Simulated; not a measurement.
# AuBi2, BLYP: a self-consistent calculation at fixed positions

Program: an electronic-structure code (development build), plane waves with its own PAW datasets. The cell is a known structure type with other elements put in, at an estimated volume. It was generated, and needn't be a real material.

## Input

Lengths are in Å, energies in eV and positions fractional. Keys for the starting density, mixing and convergence are left out.

```yaml
crystal:
  lattice:
    - [0.0, 3.462528, 3.462528]
    - [3.462528, 0.0, 3.462528]
    - [3.462528, 3.462528, 0.0]
  atoms:
    - { symbol: Au, position: [0.0, 0.0, 0.0] }
    - { symbol: Bi, position: [0.25, 0.25, 0.25] }
    - { symbol: Bi, position: [0.75, 0.75, 0.75] }
kpoints:
  mp_grid: { grid: [5, 5, 5], shift: [0.0, 0.0, 0.0] }
magnetization:
  spin_polarized: false
scf:
  occupations: { method: fermi_dirac }
  lower_state_search: "off"
hamiltonian:
  pseudopotentials: { kind: paw }
  xc: blyp
basis:
  ecutwfc: 420
```

## Result

- Free energy: -38026.4467 eV per cell, -12675.4822 eV per atom (its zero depends on the PAW datasets)
- Energy extrapolated to zero smearing: -38026.4283 eV per cell
- Valence electrons: 49
- k-points at the start of the run: 10
- Spin: not polarised

Electrons near each atom are the smooth valence density's integral over a sphere (radii in Å: Au 1.40, Bi 1.40). The spheres may overlap, only waves up to 11 Å⁻¹ are summed, and the values aren't ionic charges.

| Atom | Electrons |
|---|---|
| Au 1 | 17.89 |
| Bi 2 | 12.83 |
| Bi 3 | 12.83 |

Long-wave Fourier components of the smooth valence density, as its integral over the cell times exp(-iG·r), in electrons:

| h k l | d, Å | Re | Im |
|---|---|---|---|
| 1 1 1 | 3.998 | 14.3 | 0.00 |
| 0 0 1 | 3.998 | 14.3 | 0.00 |
| 0 1 0 | 3.998 | 14.3 | 0.00 |
| 1 0 0 | 3.998 | 14.3 | 0.00 |
| 0 1 1 | 3.462 | -5.01 | 0.00 |
| 1 0 1 | 3.462 | -5.01 | 0.00 |
| 1 1 0 | 3.462 | -5.01 | 0.00 |
| 0 1 -1 | 2.448 | 21.7 | 0.00 |
| 1 0 -1 | 2.448 | 21.7 | 0.00 |
| 1 1 2 | 2.448 | 21.7 | 0.00 |
| 1 2 1 | 2.448 | 21.7 | 0.00 |
| 1 -1 0 | 2.448 | 21.7 | 0.00 |
| 2 1 1 | 2.448 | 21.7 | 0.00 |
| 0 1 2 | 2.088 | 7.49 | 0.00 |

This state isn't known to be the ground state.
